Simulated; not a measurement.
# Tl2Ge2La2, HSE06: a self-consistent calculation at fixed positions

Program: an electronic-structure code (development build), plane waves with its own PAW datasets. The cell is a known structure type with other elements put in, at an estimated volume. It was generated, and needn't be a real material.

## Input

Lengths are in Å, energies in eV and positions fractional. Keys for the starting density, mixing and convergence are left out.

```yaml
crystal:
  lattice:
    - [4.646072, 0.0, 0.0]
    - [-2.323036, 4.023621, 0.0]
    - [0.0, 0.0, 8.549591]
  atoms:
    - { symbol: Tl, position: [0.3333, 0.6667, 0.25] }
    - { symbol: Tl, position: [0.6666, 0.3333, 0.75] }
    - { symbol: Ge, position: [0.3333, 0.6667, 0.75] }
    - { symbol: Ge, position: [0.6666, 0.3333, 0.25] }
    - { symbol: La, position: [0.0, 0.0, 0.0] }
    - { symbol: La, position: [0.0, 0.0, 0.5] }
kpoints:
  mp_grid: { grid: [3, 3, 1], shift: [0, 0, 0] }
magnetization:
  spin_polarized: false
scf:
  occupations: { method: fermi_dirac, width: 0.0118 }
hamiltonian:
  pseudopotentials: { kind: paw }
  xc: hse06
basis:
  ecutwfc: 420
```

## Result

The hybrid ran on the mesh above. Its free energy and density were then corrected to a 5×5×2 mesh, by adding the change that a PBE run showed between the two meshes.

- Free energy: -43998.8676 eV per cell, -7333.1446 eV per atom (its zero depends on the PAW datasets)
- Valence electrons: 76
- k-points at the start of the run: 4
- Spin: not polarised

Electrons near each atom are the smooth valence density's integral over a sphere (radii in Å: Tl 1.40, Ge 1.40, La 1.40). The spheres may overlap, only waves up to 11 Å⁻¹ are summed, and the values aren't ionic charges.

| Atom | Electrons |
|---|---|
| Tl 1 | 11.51 |
| Tl 2 | 11.51 |
| Ge 3 | 12.92 |
| Ge 4 | 12.92 |
| La 5 | 8.05 |
| La 6 | 8.05 |

Long-wave Fourier components of the smooth valence density, as its integral over the cell times exp(-iG·r), in electrons:

| h k l | d, Å | Re | Im |
|---|---|---|---|
| 0 0 2 | 4.275 | -28.7 | 0.00 |
| 0 1 0 | 4.024 | -8.38 | 0.00 |
| 1 0 0 | 4.024 | -8.43 | -0.01 |
| 1 -1 0 | 4.024 | -8.43 | -0.01 |
| 0 1 1 | 3.641 | -4.15 | 0.00 |
| 0 1 -1 | 3.641 | 4.15 | 0.00 |
| 1 0 1 | 3.641 | 4.15 | 0.00 |
| 1 0 -1 | 3.641 | -4.15 | 0.00 |
| 1 -1 1 | 3.641 | -4.15 | 0.00 |
| 1 -1 -1 | 3.641 | 4.15 | 0.00 |
| 0 1 2 | 2.930 | 23.7 | 0.00 |
| 0 1 -2 | 2.930 | 23.7 | 0.00 |
| 1 0 2 | 2.930 | 23.7 | 0.01 |
| 1 0 -2 | 2.930 | 23.7 | 0.01 |

This state isn't known to be the ground state.
